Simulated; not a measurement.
# MnPt, PBE: a self-consistent calculation at fixed positions

Program: an electronic-structure code (development build), plane waves with its own PAW datasets. The cell matches entry 1522760 of the Crystallography Open Database, at 1.008 times its volume per atom.

## Input

Lengths are in Å, energies in eV and positions fractional. Keys for the starting density, mixing and convergence are left out.

```yaml
crystal:
  lattice:
    - [2.834595, 0.0, 0.0]
    - [0.0, 2.834595, 0.0]
    - [0.0, 0.0, 3.678857]
  atoms:
    - { symbol: Mn, position: [0.0, 0.0, 0.0] }
    - { symbol: Pt, position: [0.5, 0.5, 0.5] }
kpoints:
  mp_grid: { grid: [6, 6, 5], shift: [0.0, 0.0, 0.0] }
magnetization:
  spin_polarized: false
scf:
  occupations: { method: fermi_dirac }
  lower_state_search: "off"
hamiltonian:
  pseudopotentials: { kind: paw }
  xc: pbe
basis:
  ecutwfc: 420
```

## Result

- Free energy: -16421.5814 eV per cell, -8210.7907 eV per atom (its zero depends on the PAW datasets)
- Energy extrapolated to zero smearing: -16421.4976 eV per cell
- Valence electrons: 33
- k-points at the start of the run: 30
- Spin: not polarised

Electrons near each atom are the smooth valence density's integral over a sphere (radii in Å: Mn 1.40, Pt 1.40). The spheres may overlap, only waves up to 11 Å⁻¹ are summed, and the values aren't ionic charges.

| Atom | Electrons |
|---|---|
| Mn 1 | 14.46 |
| Pt 2 | 17.00 |

Long-wave Fourier components of the smooth valence density, as its integral over the cell times exp(-iG·r), in electrons:

| h k l | d, Å | Re | Im |
|---|---|---|---|
| 0 0 1 | 3.679 | -1.10 | 0.00 |
| 0 1 0 | 2.835 | -0.24 | 0.00 |
| 1 0 0 | 2.835 | -0.24 | 0.00 |
| 0 1 1 | 2.245 | 15.9 | 0.00 |
| 0 1 -1 | 2.245 | 15.9 | 0.00 |
| 1 0 1 | 2.245 | 15.9 | 0.00 |
| 1 0 -1 | 2.245 | 15.9 | 0.00 |
| 1 1 0 | 2.004 | 13.8 | 0.00 |
| 1 -1 0 | 2.004 | 13.8 | 0.00 |
| 0 0 2 | 1.839 | 12.2 | 0.00 |
| 1 1 1 | 1.760 | 1.52 | 0.00 |
| 1 1 -1 | 1.760 | 1.52 | 0.00 |
| 1 -1 1 | 1.760 | 1.52 | 0.00 |
| 1 -1 -1 | 1.760 | 1.52 | 0.00 |

This state isn't known to be the ground state.
